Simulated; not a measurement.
# P4Si2Mg2, r2SCAN: a self-consistent calculation at fixed positions

Program: an electronic-structure code (development build), plane waves with its own PAW datasets. The cell is strained, with displaced atoms. It was generated, and needn't be a real material.

## Input

Lengths are in Å, energies in eV and positions fractional. Keys for the starting density, mixing and convergence are left out.

```yaml
crystal:
  lattice:
    - [0.078336, 5.539621, -0.09525]
    - [5.967362, 0.078336, -0.089182]
    - [3.101443, 2.892919, -5.04276]
  atoms:
    - { symbol: P, position: [0.682815, 0.123859, 0.241111] }
    - { symbol: P, position: [0.857723, 0.866755, 0.775464] }
    - { symbol: P, position: [0.124115, 0.621224, 0.19848] }
    - { symbol: P, position: [0.355983, 0.30427, 0.754055] }
    - { symbol: Si, position: [0.030446, 0.018162, 0.007702] }
    - { symbol: Si, position: [0.743046, 0.259351, 0.471363] }
    - { symbol: Mg, position: [0.24612, 0.733788, 0.525214] }
    - { symbol: Mg, position: [0.520896, 0.499718, 0.994466] }
kpoints:
  mp_grid: { grid: [4, 4, 4], shift: [0.0, 0.5, 0.5] }
magnetization:
  spin_polarized: false
scf:
  occupations: { method: fermi_dirac }
  lower_state_search: "off"
hamiltonian:
  pseudopotentials: { kind: paw }
  xc: r2scan
basis:
  ecutwfc: 500
```

## Result

- Free energy: -8168.8870 eV per cell, -1021.1109 eV per atom (its zero depends on the PAW datasets)
- Energy extrapolated to zero smearing: -8168.8869 eV per cell
- Valence electrons: 48
- k-points at the start of the run: 32
- Spin: not polarised

Electrons near each atom are the smooth valence density's integral over a sphere (radii in Å: P 1.39, Si 1.40, Mg 1.40). The spheres may overlap, only waves up to 11 Å⁻¹ are summed, and the values aren't ionic charges.

| Atom | Electrons |
|---|---|
| P 1 | 4.92 |
| P 2 | 4.58 |
| P 3 | 4.73 |
| P 4 | 5.10 |
| Si 5 | 4.04 |
| Si 6 | 3.57 |
| Mg 7 | 9.01 |
| Mg 8 | 9.31 |

Long-wave Fourier components of the smooth valence density, as the integral over the cell of the density times exp(-iG·r), in electrons:

| h k l | d, Å | Re | Im |
|---|---|---|---|
| 0 1 1 | 5.177 | -6.63 | -4.59 |
| 0 1 0 | 5.041 | -5.88 | 5.00 |
| 0 0 1 | 4.947 | 2.14 | 1.30 |
| 1 0 1 | 4.902 | -2.56 | 5.18 |
| 1 0 0 | 4.763 | -4.82 | -4.73 |
| 1 1 1 | 4.112 | 0.01 | -2.93 |
| 1 -1 0 | 4.005 | 0.03 | -0.37 |
| 1 1 2 | 3.236 | 18.3 | -9.80 |
| 1 -1 1 | 3.119 | 17.3 | 5.56 |
| 1 -1 -1 | 3.106 | 14.8 | -8.37 |
| 1 1 0 | 3.093 | 15.5 | 7.07 |
| 0 2 1 | 2.982 | 9.45 | -1.85 |
| 0 1 2 | 2.924 | -4.84 | 6.96 |
| 1 0 2 | 2.876 | -9.61 | -6.56 |

This state isn't known to be the ground state.
